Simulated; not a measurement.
# AlPO4, PBE: a self-consistent calculation at fixed positions

Program: an electronic-structure code (development build), plane waves with its own PAW datasets. The cell is strained, with displaced atoms. It was generated, and needn't be a real material.

## Input

Lengths are in Å, energies in eV and positions fractional. Keys for the starting density, mixing and convergence are left out.

```yaml
crystal:
  lattice:
    - [-2.456588, 2.54733, 3.373555]
    - [2.400833, -2.480341, 3.283357]
    - [2.432394, 2.456147, -3.324329]
  atoms:
    - { symbol: Al, position: [0.01509, 0.027321, 0.995792] }
    - { symbol: P, position: [0.238179, 0.72733, 0.473972] }
    - { symbol: O, position: [0.322156, 0.378443, 0.44359] }
    - { symbol: O, position: [0.642861, 0.114335, 0.999738] }
    - { symbol: O, position: [0.898582, 0.854726, 0.526237] }
    - { symbol: O, position: [0.150587, 0.604087, 0.047449] }
kpoints:
  mp_grid: { grid: [5, 5, 5], shift: [0.5, 0.5, 0.0] }
magnetization:
  spin_polarized: false
scf:
  occupations: { method: fermi_dirac, width: 0.0167 }
  lower_state_search: "off"
hamiltonian:
  pseudopotentials: { kind: paw }
  xc: pbe
basis:
  ecutwfc: 420
```

## Result

- Free energy: -3563.3065 eV per cell, -593.8844 eV per atom (its zero depends on the PAW datasets)
- Energy extrapolated to zero smearing: -3563.3065 eV per cell
- Valence electrons: 32
- k-points at the start of the run: 63
- Spin: not polarised

Electrons near each atom are the smooth valence density's integral over a sphere (radii in Å: Al 1.40, P 1.39, O 0.95). The spheres may overlap, only waves up to 11 Å⁻¹ are summed, and the values aren't ionic charges.

| Atom | Electrons |
|---|---|
| Al 1 | 3.64 |
| P 2 | 6.10 |
| O 3 | 5.81 |
| O 4 | 5.52 |
| O 5 | 5.65 |
| O 6 | 5.68 |

Long-wave Fourier components of the smooth valence density, as its integral over the cell times exp(-iG·r), in electrons:

| h k l | d, Å | Re | Im |
|---|---|---|---|
| 1 0 0 | 4.037 | 2.75 | -4.16 |
| 0 1 -1 | 3.961 | 2.15 | -6.65 |
| 1 0 -1 | 3.942 | 2.11 | 3.02 |
| 0 1 0 | 3.880 | -0.28 | 2.30 |
| 1 -1 0 | 3.493 | -1.40 | 2.86 |
| 0 0 1 | 3.459 | -1.08 | -2.61 |
| 1 1 -1 | 3.328 | -1.82 | -0.45 |
| 1 -1 1 | 2.501 | -12.3 | 2.12 |
| 2 0 -1 | 2.441 | 0.75 | -14.9 |
| 1 -1 -1 | 2.416 | -14.1 | 0.89 |
| 1 1 0 | 2.400 | 0.11 | 14.9 |
| 1 1 -2 | 2.396 | -0.63 | 13.6 |
| 0 2 -1 | 2.379 | 3.39 | -13.5 |
| 2 -1 0 | 2.131 | 3.30 | -1.49 |

This state isn't known to be the ground state.
